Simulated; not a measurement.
# Al2Gd2F8, PBE: a self-consistent calculation at fixed positions

Program: an electronic-structure code (development build), plane waves with its own PAW datasets. The cell is a known structure type with other elements put in, at an estimated volume. It was generated, and needn't be a real material.

## Input

Lengths are in Å, energies in eV and positions fractional. Keys for the starting density, mixing and convergence are left out.

```yaml
crystal:
  lattice:
    - [3.719794, 0.0, 0.0]
    - [1.859897, -7.695631, 0.0]
    - [0.0, 0.0, -5.418127]
  atoms:
    - { symbol: Al, position: [0.5836, 0.8328, 0.75] }
    - { symbol: Al, position: [0.4164, 0.1672, 0.25] }
    - { symbol: Gd, position: [0.1917, 0.6166, 0.25] }
    - { symbol: Gd, position: [0.8083, 0.3834, 0.75] }
    - { symbol: F, position: [0.6691, 0.6618, 0.9885] }
    - { symbol: F, position: [0.3309, 0.3382, 0.4885] }
    - { symbol: F, position: [0.3309, 0.3382, 0.0115] }
    - { symbol: F, position: [0.6691, 0.6618, 0.5115] }
    - { symbol: F, position: [0.082, 0.836, 0.75] }
    - { symbol: F, position: [0.918, 0.164, 0.25] }
    - { symbol: F, position: [0.5, 0.0, 0.0] }
    - { symbol: F, position: [0.5, 0.0, 0.5] }
kpoints:
  mp_grid: { grid: [5, 3, 4], shift: [0.0, 0.5, 0.0] }
magnetization:
  spin_polarized: false
scf:
  occupations: { method: fermi_dirac, width: 0.0193 }
  lower_state_search: "off"
hamiltonian:
  pseudopotentials: { kind: paw }
  xc: pbe
basis:
  ecutwfc: 420
```

## Result

- Free energy: -26204.7702 eV per cell, -2183.7309 eV per atom (its zero depends on the PAW datasets)
- Energy extrapolated to zero smearing: -26204.7539 eV per cell
- Valence electrons: 98
- k-points at the start of the run: 24
- Spin: not polarised

Electrons near each atom are the smooth valence density's integral over a sphere (radii in Å: Al 1.40, Gd 1.40, F 0.96). The spheres may overlap, only waves up to 11 Å⁻¹ are summed, and the values aren't ionic charges.

| Atom | Electrons |
|---|---|
| Al 1 | 3.90 |
| Al 2 | 3.90 |
| Gd 3 | 16.05 |
| Gd 4 | 16.05 |
| F 5 | 6.80 |
| F 6 | 6.80 |
| F 7 | 6.80 |
| F 8 | 6.80 |
| F 9 | 6.79 |
| F 10 | 6.79 |
| F 11 | 6.79 |
| F 12 | 6.79 |

Long-wave Fourier components of the smooth valence density, as its integral over the cell times exp(-iG·r), in electrons:

| h k l | d, Å | Re | Im |
|---|---|---|---|
| 0 1 0 | 7.696 | -15.8 | 0.00 |
| 0 1 1 | 4.430 | 3.86 | 0.00 |
| 0 1 -1 | 4.430 | -3.86 | 0.00 |
| 0 2 0 | 3.848 | -2.26 | 0.00 |
| 1 0 0 | 3.616 | -5.51 | 0.00 |
| 1 1 0 | 3.616 | -5.51 | 0.00 |
| 0 2 1 | 3.137 | -31.2 | 0.00 |
| 0 2 -1 | 3.137 | 31.2 | 0.00 |
| 1 2 0 | 3.011 | -8.02 | 0.00 |
| 1 -1 0 | 3.011 | -8.02 | 0.00 |
| 1 0 1 | 3.007 | -16.3 | 0.00 |
| 1 0 -1 | 3.007 | 16.3 | 0.00 |
| 1 1 1 | 3.007 | 16.3 | 0.00 |
| 1 1 -1 | 3.007 | -16.3 | 0.00 |

A later search on this cell and these settings reached a state 6.2 meV per atom lower, so the state above isn't the ground state.
